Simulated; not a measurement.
# ZrB12, r2SCAN: a self-consistent calculation at fixed positions

Program: an electronic-structure code (development build), plane waves with its own PAW datasets. The cell is strained, with displaced atoms. It was generated, and needn't be a real material.

## Input

Lengths are in Å, energies in eV and positions fractional. Keys for the starting density, mixing and convergence are left out.

```yaml
crystal:
  lattice:
    - [0.019635, 3.89369, 3.617239]
    - [3.882842, -0.034785, 3.671659]
    - [3.636802, 3.702071, 0.211255]
  atoms:
    - { symbol: Zr, position: [0.960772, 0.046835, 0.967398] }
    - { symbol: B, position: [0.864093, 0.503492, 0.492863] }
    - { symbol: B, position: [0.845682, 0.4754, 0.185226] }
    - { symbol: B, position: [0.512496, 0.884805, 0.106716] }
    - { symbol: B, position: [0.4798, 0.87494, 0.49237] }
    - { symbol: B, position: [0.183316, 0.488311, 0.484734] }
    - { symbol: B, position: [0.51033, 0.147122, 0.481813] }
    - { symbol: B, position: [0.472551, 0.173906, 0.846808] }
    - { symbol: B, position: [0.165991, 0.491114, 0.841953] }
    - { symbol: B, position: [0.172932, 0.809823, 0.503105] }
    - { symbol: B, position: [0.476897, 0.523332, 0.88041] }
    - { symbol: B, position: [0.4834, 0.505327, 0.172548] }
    - { symbol: B, position: [0.862575, 0.158708, 0.452814] }
kpoints:
  mp_grid: { grid: [4, 4, 5], shift: [0.0, 0.0, 0.0] }
magnetization:
  spin_polarized: false
scf:
  occupations: { method: fermi_dirac }
  lower_state_search: "off"
hamiltonian:
  pseudopotentials: { kind: paw }
  xc: r2scan
basis:
  ecutwfc: 500
```

## Result

- Free energy: -6071.0837 eV per cell, -467.0064 eV per atom (its zero depends on the PAW datasets)
- Energy extrapolated to zero smearing: -6071.0479 eV per cell
- Valence electrons: 48
- k-points at the start of the run: 42
- Spin: not polarised

Electrons near each atom are the smooth valence density's integral over a sphere (radii in Å: Zr 1.40, B 1.15). The spheres may overlap, only waves up to 11 Å⁻¹ are summed, and the values aren't ionic charges.

| Atom | Electrons |
|---|---|
| Zr 1 | 10.07 |
| B 2 | 3.27 |
| B 3 | 3.65 |
| B 4 | 3.48 |
| B 5 | 3.48 |
| B 6 | 3.80 |
| B 7 | 3.66 |
| B 8 | 3.63 |
| B 9 | 3.63 |
| B 10 | 3.44 |
| B 11 | 3.40 |
| B 12 | 3.91 |
| B 13 | 3.43 |

Long-wave Fourier components of the smooth valence density, as its integral over the cell times exp(-iG·r), in electrons:

| h k l | d, Å | Re | Im |
|---|---|---|---|
| 0 1 0 | 4.389 | 2.53 | -3.10 |
| 1 1 1 | 4.349 | 3.29 | 0.36 |
| 1 0 0 | 4.297 | 2.27 | 0.48 |
| 0 0 1 | 4.018 | 2.86 | 0.26 |
| 1 0 1 | 3.807 | 5.93 | 3.08 |
| 0 1 1 | 3.737 | 5.62 | -0.40 |
| 1 1 0 | 3.529 | 5.52 | 0.33 |
| 1 -1 0 | 2.754 | -0.01 | 3.54 |
| 1 2 1 | 2.667 | 1.19 | 0.06 |
| 2 1 1 | 2.650 | 0.77 | 2.28 |
| 1 1 2 | 2.588 | 0.84 | 2.08 |
| 0 1 -1 | 2.531 | 1.86 | -2.42 |
| 1 0 -1 | 2.475 | 0.45 | 0.41 |
| 2 0 1 | 2.329 | 6.05 | 2.35 |

This state isn't known to be the ground state.
